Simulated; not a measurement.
# As2Zn2CuO8, a composed functional: a self-consistent calculation at fixed positions

Program: an electronic-structure code (development build), plane waves with its own PAW datasets. The cell is strained, with displaced atoms. It was generated, and needn't be a real material.

## Input

Lengths are in Å, energies in eV and positions fractional. Keys for the starting density, mixing and convergence are left out.

```yaml
crystal:
  lattice:
    - [5.080594, 0.047553, -0.065316]
    - [0.442289, 6.896136, -0.037793]
    - [-2.065277, -1.812186, 4.533383]
  atoms:
    - { symbol: As, position: [0.867287, 0.305119, 0.176474] }
    - { symbol: As, position: [0.098216, 0.728151, 0.863428] }
    - { symbol: Zn, position: [0.190981, 0.186956, 0.712165] }
    - { symbol: Zn, position: [0.734947, 0.816895, 0.250554] }
    - { symbol: Cu, position: [0.523489, 0.523882, 0.532198] }
    - { symbol: O, position: [0.617564, 0.143065, 0.800086] }
    - { symbol: O, position: [0.371846, 0.828353, 0.190276] }
    - { symbol: O, position: [0.181563, 0.33873, 0.119788] }
    - { symbol: O, position: [0.813652, 0.654034, 0.882481] }
    - { symbol: O, position: [0.742918, 0.485024, 0.292437] }
    - { symbol: O, position: [0.280386, 0.470643, 0.721306] }
    - { symbol: O, position: [0.88152, 0.140285, 0.347069] }
    - { symbol: O, position: [0.156693, 0.903272, 0.719662] }
kpoints:
  mp_grid: { grid: [4, 3, 4], shift: [0.5, 0.0, 0.5] }
magnetization:
  spin_polarized: false
scf:
  occupations: { method: fermi_dirac }
  lower_state_search: "off"
hamiltonian:
  pseudopotentials: { kind: paw }
  xc: { exchange: { pbe: 0.12, rpw86: 0.88 }, correlation: lyp }
basis:
  ecutwfc: 420
```

## Result

- Free energy: -27685.3900 eV per cell, -2129.6454 eV per atom (its zero depends on the PAW datasets)
- Energy extrapolated to zero smearing: -27685.3252 eV per cell
- Valence electrons: 121
- k-points at the start of the run: 24
- Spin: not polarised

Electrons near each atom are the smooth valence density's integral over a sphere (radii in Å: As 1.40, Zn 1.40, Cu 1.40, O 0.95). The spheres may overlap, only waves up to 11 Å⁻¹ are summed, and the values aren't ionic charges.

| Atom | Electrons |
|---|---|
| As 1 | 17.63 |
| As 2 | 16.37 |
| Zn 3 | 11.87 |
| Zn 4 | 11.66 |
| Cu 5 | 19.05 |
| O 6 | 5.64 |
| O 7 | 5.91 |
| O 8 | 5.70 |
| O 9 | 5.94 |
| O 10 | 6.36 |
| O 11 | 5.65 |
| O 12 | 5.86 |
| O 13 | 5.70 |

Long-wave Fourier components of the smooth valence density, as its integral over the cell times exp(-iG·r), in electrons:

| h k l | d, Å | Re | Im |
|---|---|---|---|
| 0 1 0 | 6.392 | -18.0 | 0.73 |
| 1 0 0 | 4.630 | 6.23 | 3.98 |
| 0 1 -1 | 4.569 | 14.6 | 3.86 |
| 0 0 1 | 4.498 | -0.43 | 2.42 |
| 1 0 -1 | 4.187 | -11.9 | -2.44 |
| 1 1 -1 | 4.030 | 5.01 | 5.49 |
| 1 -1 0 | 3.921 | 12.0 | 0.79 |
| 1 1 0 | 3.599 | 12.1 | -10.5 |
| 0 2 -1 | 3.239 | -54.3 | 1.81 |
| 0 2 0 | 3.196 | -12.9 | 1.07 |
| 0 1 1 | 3.164 | 4.61 | 4.86 |
| 1 -1 -1 | 3.140 | -44.6 | -12.8 |
| 1 2 -1 | 2.948 | 17.9 | -4.02 |
| 1 -1 1 | 2.800 | -4.43 | 4.26 |

This state isn't known to be the ground state.
